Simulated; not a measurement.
# N2F6H6Si2, a composed functional: a self-consistent calculation at fixed positions

Program: an electronic-structure code (development build), plane waves with its own PAW datasets. The cell is a known structure type with other elements put in, at an estimated volume. It was generated, and needn't be a real material.

## Input

Lengths are in Å, energies in eV and positions fractional. Keys for the starting density, mixing and convergence are left out.

```yaml
crystal:
  lattice:
    - [-5.416978, 0.0, 0.0]
    - [0.0, -5.416978, 0.0]
    - [0.0, 2.708489, 4.906712]
  atoms:
    - { symbol: "N", position: [0.769, 0.34, 0.18] }
    - { symbol: "N", position: [0.231, 0.84, 0.18] }
    - { symbol: F, position: [0.7237, 0.958, 0.416] }
    - { symbol: F, position: [0.2763, 0.458, 0.416] }
    - { symbol: F, position: [0.5, 0.4076, 0.8152] }
    - { symbol: F, position: [0.5, 0.9076, 0.8152] }
    - { symbol: H, position: [0.717293, 0.545503, 0.270156] }
    - { symbol: H, position: [0.282707, 0.724653, 0.270156] }
    - { symbol: H, position: [0.282707, 0.045503, 0.270156] }
    - { symbol: H, position: [0.717293, 0.224653, 0.270156] }
    - { symbol: Si, position: [0.7495, 0.1532, 0.8064] }
    - { symbol: Si, position: [0.2505, 0.6532, 0.8064] }
    - { symbol: H, position: [0.935, 0.367, 0.234] }
    - { symbol: H, position: [0.065, 0.867, 0.234] }
    - { symbol: F, position: [0.0, 0.3878, 0.7756] }
    - { symbol: F, position: [0.0, 0.8878, 0.7756] }
kpoints:
  mp_grid: { grid: [4, 4, 4], shift: [0.0, 0.0, 0.5] }
magnetization:
  spin_polarized: false
scf:
  occupations: { method: methfessel_paxton, width: 0.1061 }
  lower_state_search: "off"
hamiltonian:
  pseudopotentials: { kind: paw }
  xc: { exchange: { slater: 0.69, b88: 0.31 }, correlation: pbesol }
basis:
  ecutwfc: 420
```

## Result

- Free energy: -6828.6506 eV per cell, -426.7907 eV per atom (its zero depends on the PAW datasets)
- Energy extrapolated to zero smearing: -6828.6501 eV per cell
- Valence electrons: 66
- k-points at the start of the run: 18
- Spin: not polarised

Electrons near each atom are the smooth valence density's integral over a sphere (radii in Å: N 1.02, F 0.96, H 0.66, Si 1.40). The spheres may overlap, only waves up to 11 Å⁻¹ are summed, and the values aren't ionic charges.

| Atom | Electrons |
|---|---|
| N 1 | 5.68 |
| N 2 | 5.68 |
| F 3 | 6.67 |
| F 4 | 6.67 |
| F 5 | 6.72 |
| F 6 | 6.72 |
| H 7 | 0.93 |
| H 8 | 0.93 |
| H 9 | 0.93 |
| H 10 | 0.93 |
| Si 11 | 4.50 |
| Si 12 | 4.50 |
| H 13 | 1.11 |
| H 14 | 1.11 |
| F 15 | 6.72 |
| F 16 | 6.72 |

Long-wave Fourier components of the smooth valence density, as its integral over the cell times exp(-iG·r), in electrons:

| h k l | d, Å | Re | Im |
|---|---|---|---|
| 1 0 0 | 5.417 | -0.32 | 0.00 |
| 0 0 1 | 4.907 | 1.01 | 9.81 |
| 1 0 1 | 3.637 | -0.55 | 0.35 |
| 1 0 -1 | 3.637 | -0.55 | -0.35 |
| 1 1 0 | 3.568 | 6.95 | 7.41 |
| 1 1 -1 | 3.568 | 6.95 | -7.41 |
| 1 -1 0 | 3.568 | -6.95 | 7.41 |
| 1 -1 1 | 3.568 | -6.95 | -7.41 |
| 0 2 -1 | 2.708 | 2.07 | 0.00 |
| 2 0 0 | 2.708 | 2.03 | 0.00 |
| 1 1 1 | 2.487 | 4.89 | -12.5 |
| 1 1 -2 | 2.487 | 4.89 | 12.5 |
| 1 -1 2 | 2.487 | -4.89 | 12.5 |
| 1 -1 -1 | 2.487 | -4.89 | -12.5 |

This state isn't known to be the ground state.
